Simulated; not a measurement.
# Si, revPBE: a self-consistent calculation at fixed positions

Program: an electronic-structure code (development build), plane waves with its own PAW datasets. The system is an isolated atom, molecule or cluster in a periodic box.

## Input

Lengths are in Å, energies in eV and positions fractional. Keys for the starting density, mixing and convergence are left out.

```yaml
crystal:
  lattice:
    - [9.329003, 0.0, 0.0]
    - [0.0, 11.008955, 0.0]
    - [0.0, 0.0, 9.724541]
  atoms:
    - { symbol: Si, position: [0.922379, 0.535065, 0.70483] }
kpoints:
  mp_grid: { grid: [1, 1, 1], shift: [0.0, 0.0, 0.0] }
magnetization:
  spin_polarized: false
scf:
  occupations: { method: fermi_dirac }
  lower_state_search: "off"
hamiltonian:
  pseudopotentials: { kind: paw }
  xc: revpbe
basis:
  ecutwfc: 420
```

## Result

- Free energy: -633.2559 eV per cell, -633.2559 eV per atom (its zero depends on the PAW datasets)
- Energy extrapolated to zero smearing: -633.0649 eV per cell
- Valence electrons: 4
- k-points at the start of the run: 1
- Spin: not polarised

Electrons near each atom are the smooth valence density's integral over a sphere (radii in Å: Si 1.40). The spheres may overlap, only waves up to 11 Å⁻¹ are summed, and the values aren't ionic charges.

| Atom | Electrons |
|---|---|
| Si 1 | 2.54 |

Long-wave Fourier components of the smooth valence density, as its integral over the cell times exp(-iG·r), in electrons:

| h k l | d, Å | Re | Im |
|---|---|---|---|
| 0 1 0 | 11.009 | -3.49 | 0.78 |
| 0 0 1 | 9.725 | -0.97 | 3.33 |
| 1 0 0 | 9.329 | 3.03 | 1.61 |
| 0 1 1 | 7.288 | 0.20 | -3.10 |
| 0 1 -1 | 7.288 | 1.50 | 2.72 |
| 1 1 0 | 7.117 | -2.96 | -0.81 |
| 1 -1 0 | 7.117 | -2.33 | -2.00 |
| 1 0 1 | 6.732 | -2.08 | 2.14 |
| 1 0 -1 | 6.732 | 0.60 | -2.92 |
| 1 1 1 | 5.743 | 1.40 | -2.28 |
| 1 1 -1 | 5.743 | 0.04 | 2.68 |
| 1 -1 1 | 5.743 | 2.24 | -1.47 |
| 1 -1 -1 | 5.743 | -1.10 | 2.44 |
| 0 2 0 | 5.505 | 2.34 | -1.10 |

This state isn't known to be the ground state.
